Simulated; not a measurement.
# In3Rh3Sm3, r2SCAN: a self-consistent calculation at fixed positions

Program: an electronic-structure code (development build), plane waves with its own PAW datasets. The cell matches entry 1534768 of the Crystallography Open Database, at 1.026 times its volume per atom.

## Input

Lengths are in Å, energies in eV and positions fractional. Keys for the starting density, mixing and convergence are left out.

```yaml
crystal:
  lattice:
    - [3.786937, 6.559163, 0.0]
    - [-3.786937, 6.559163, 0.0]
    - [0.0, 0.0, 4.009384]
  atoms:
    - { symbol: In, position: [0.74758, 0.25242, 0.0] }
    - { symbol: In, position: [0.25242, 0.0, 0.0] }
    - { symbol: In, position: [0.0, 0.74758, 0.0] }
    - { symbol: Rh, position: [0.0, 0.0, 0.5] }
    - { symbol: Rh, position: [0.3333, 0.3334, 0.0] }
    - { symbol: Rh, position: [0.6667, 0.6666, 0.0] }
    - { symbol: Sm, position: [0.40915, 0.59085, 0.5] }
    - { symbol: Sm, position: [0.59085, 0.0, 0.5] }
    - { symbol: Sm, position: [0.0, 0.40915, 0.5] }
kpoints:
  mp_grid: { grid: [3, 3, 5], shift: [0.0, 0.0, 0.5] }
magnetization:
  spin_polarized: false
scf:
  occupations: { method: gaussian, width: 0.0668 }
  lower_state_search: standard
hamiltonian:
  pseudopotentials: { kind: paw }
  xc: r2scan
basis:
  ecutwfc: 500
```

## Result

- Free energy: -60847.2437 eV per cell, -6760.8049 eV per atom (its zero depends on the PAW datasets)
- Energy extrapolated to zero smearing: -60847.2254 eV per cell
- Valence electrons: 138
- k-points at the start of the run: 23 (the crystal's symmetry wasn't imposed)
- Spin: not polarised

Electrons near each atom are the smooth valence density's integral over a sphere (radii in Å: In 1.40, Rh 1.40, Sm 1.40). The spheres may overlap, only waves up to 11 Å⁻¹ are summed, and the values aren't ionic charges.

| Atom | Electrons |
|---|---|
| In 1 | 11.59 |
| In 2 | 11.59 |
| In 3 | 11.59 |
| Rh 4 | 16.35 |
| Rh 5 | 16.29 |
| Rh 6 | 16.29 |
| Sm 7 | 13.72 |
| Sm 8 | 13.73 |
| Sm 9 | 13.72 |

Long-wave Fourier components of the smooth valence density, as its integral over the cell times exp(-iG·r), in electrons:

| h k l | d, Å | Re | Im |
|---|---|---|---|
| 0 1 0 | 6.559 | 1.68 | 0.00 |
| 1 0 0 | 6.559 | 1.69 | 0.00 |
| 1 1 0 | 6.559 | 1.69 | 0.00 |
| 0 0 1 | 4.009 | 8.39 | 0.00 |
| 1 -1 0 | 3.787 | 15.4 | 2.58 |
| 1 2 0 | 3.787 | 15.4 | 2.58 |
| 2 1 0 | 3.787 | 15.4 | -2.58 |
| 0 1 1 | 3.421 | -9.09 | -0.01 |
| 0 1 -1 | 3.421 | -9.09 | 0.01 |
| 1 0 1 | 3.421 | -9.07 | 0.00 |
| 1 0 -1 | 3.421 | -9.08 | 0.00 |
| 1 1 1 | 3.421 | -9.07 | 0.00 |
| 1 1 -1 | 3.421 | -9.08 | 0.00 |
| 0 2 0 | 3.280 | 9.08 | 0.00 |

This state isn't known to be the ground state.
